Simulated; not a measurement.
# HfCo2Sn, a composed functional: a self-consistent calculation at fixed positions

Program: an electronic-structure code (development build), plane waves with its own PAW datasets. The cell is strained, with displaced atoms. It was generated, and needn't be a real material.

## Input

Lengths are in Å, energies in eV and positions fractional. Keys for the starting density, mixing and convergence are left out.

```yaml
crystal:
  lattice:
    - [-0.013034, 3.064912, 3.070543]
    - [3.074932, -0.03766, 3.095169]
    - [3.063972, 3.078579, -0.026701]
  atoms:
    - { symbol: Hf, position: [0.01535, 0.974617, 0.008065] }
    - { symbol: Co, position: [0.211702, 0.208375, 0.240596] }
    - { symbol: Co, position: [0.802042, 0.795471, 0.666281] }
    - { symbol: Sn, position: [0.484729, 0.459355, 0.574965] }
kpoints:
  mp_grid: { grid: [3, 3, 3], shift: [0, 0, 0] }
magnetization:
  spin_polarized: false
scf:
  occupations: { method: fermi_dirac }
hamiltonian:
  pseudopotentials: { kind: paw }
  xc:
    exchange: pbe
    correlation: pbe
    exx: [{ coeff: 0.279, omega: 0.433 }, { coeff: 0.091 }]
basis:
  ecutwfc: 420
```

## Result

The hybrid ran on the mesh above. Its free energy and density were then corrected to a 5×5×5 mesh, by adding the change that a PBE run showed between the two meshes.

- Free energy: -31996.4368 eV per cell, -7999.1092 eV per atom (its zero depends on the PAW datasets)
- Valence electrons: 74
- k-points at the start of the run: 14
- Spin: not polarised

Electrons near each atom are the smooth valence density's integral over a sphere (radii in Å: Hf 1.40, Co 1.39, Sn 1.40). The spheres may overlap, only waves up to 11 Å⁻¹ are summed, and the values aren't ionic charges.

| Atom | Electrons |
|---|---|
| Hf 1 | 24.22 |
| Co 2 | 17.21 |
| Co 3 | 17.25 |
| Sn 4 | 12.70 |

Long-wave Fourier components of the smooth valence density, as the integral over the cell of the density times exp(-iG·r), in electrons:

| h k l | d, Å | Re | Im |
|---|---|---|---|
| 0 1 0 | 3.593 | 17.5 | 0.61 |
| 0 0 1 | 3.576 | 4.78 | 1.41 |
| 1 0 0 | 3.555 | 17.6 | -3.09 |
| 1 1 1 | 3.535 | 1.38 | -0.73 |
| 1 1 0 | 3.096 | 3.74 | 5.26 |
| 1 0 1 | 3.090 | 0.31 | -12.1 |
| 0 1 1 | 3.076 | 0.94 | -7.05 |
| 0 1 -1 | 2.205 | 34.9 | 1.23 |
| 1 -1 0 | 2.189 | 39.5 | -4.96 |
| 1 0 -1 | 2.183 | 35.1 | -3.43 |
| 1 2 1 | 2.181 | 35.5 | 6.86 |
| 1 1 2 | 2.172 | 35.6 | 6.63 |
| 2 1 1 | 2.169 | 35.5 | 2.00 |
| 1 -1 1 | 1.875 | 3.04 | -1.63 |

This state isn't known to be the ground state. Spin polarisation was switched off, and a magnetic state may lie much lower.
